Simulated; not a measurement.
# C4Se6, r2SCAN: a self-consistent calculation at fixed positions

Program: an electronic-structure code (development build), plane waves with its own PAW datasets. The cell is a known structure type with other elements put in, then strained and with its atoms displaced. It was generated, and needn't be a real material.

## Input

Lengths are in Å, energies in eV and positions fractional. Keys for the starting density, mixing and convergence are left out.

```yaml
crystal:
  lattice:
    - [0.002553, 3.518799, -0.020635]
    - [6.080354, -1.754824, -0.017352]
    - [0.776571, 0.051864, -8.646495]
  atoms:
    - { symbol: C, position: [0.171631, 0.379704, 0.869605] }
    - { symbol: C, position: [0.827463, 0.579932, 0.148399] }
    - { symbol: C, position: [0.632968, 0.19321, 0.587008] }
    - { symbol: C, position: [0.352365, 0.750101, 0.464013] }
    - { symbol: Se, position: [0.114578, 0.098551, 0.703964] }
    - { symbol: Se, position: [0.910552, 0.942829, 0.261189] }
    - { symbol: Se, position: [0.702469, 0.576325, 0.642501] }
    - { symbol: Se, position: [0.26086, 0.427121, 0.362941] }
    - { symbol: Se, position: [0.418986, 0.767501, 0.969938] }
    - { symbol: Se, position: [0.617343, 0.259267, 0.059073] }
kpoints:
  mp_grid: { grid: [5, 3, 2], shift: [0.0, 0.5, 0.5] }
magnetization:
  spin_polarized: false
scf:
  occupations: { method: fermi_dirac, width: 0.0173 }
  lower_state_search: "off"
hamiltonian:
  pseudopotentials: { kind: paw }
  xc: r2scan
basis:
  ecutwfc: 500
```

## Result

- Free energy: -33855.4859 eV per cell, -3385.5486 eV per atom (its zero depends on the PAW datasets)
- Energy extrapolated to zero smearing: -33855.4841 eV per cell
- Valence electrons: 112
- k-points at the start of the run: 15
- Spin: not polarised

Electrons near each atom are the smooth valence density's integral over a sphere (radii in Å: C 1.06, Se 1.40). The spheres may overlap, only waves up to 11 Å⁻¹ are summed, and the values aren't ionic charges.

| Atom | Electrons |
|---|---|
| C 1 | 3.12 |
| C 2 | 3.16 |
| C 3 | 3.37 |
| C 4 | 3.13 |
| Se 5 | 15.00 |
| Se 6 | 14.63 |
| Se 7 | 14.69 |
| Se 8 | 14.71 |
| Se 9 | 14.65 |
| Se 10 | 14.77 |

Long-wave Fourier components of the smooth valence density, as its integral over the cell times exp(-iG·r), in electrons:

| h k l | d, Å | Re | Im |
|---|---|---|---|
| 0 0 1 | 8.642 | 2.21 | -2.12 |
| 0 1 0 | 6.055 | -4.04 | -3.45 |
| 0 1 1 | 5.194 | 8.52 | 0.86 |
| 0 1 -1 | 4.753 | 7.39 | 2.09 |
| 0 0 2 | 4.321 | -3.80 | -10.2 |
| 0 1 2 | 3.685 | -20.0 | 0.84 |
| 1 0 0 | 3.379 | -5.21 | 0.08 |
| 1 -1 0 | 3.378 | 19.1 | 3.81 |
| 0 1 -2 | 3.371 | -6.59 | 7.64 |
| 1 0 1 | 3.188 | -11.9 | 1.24 |
| 1 -1 -1 | 3.163 | -30.4 | -3.37 |
| 1 -1 1 | 3.131 | -11.8 | 1.93 |
| 1 0 -1 | 3.108 | -15.3 | 6.64 |
| 0 2 0 | 3.027 | 0.61 | -0.84 |

This state isn't known to be the ground state.
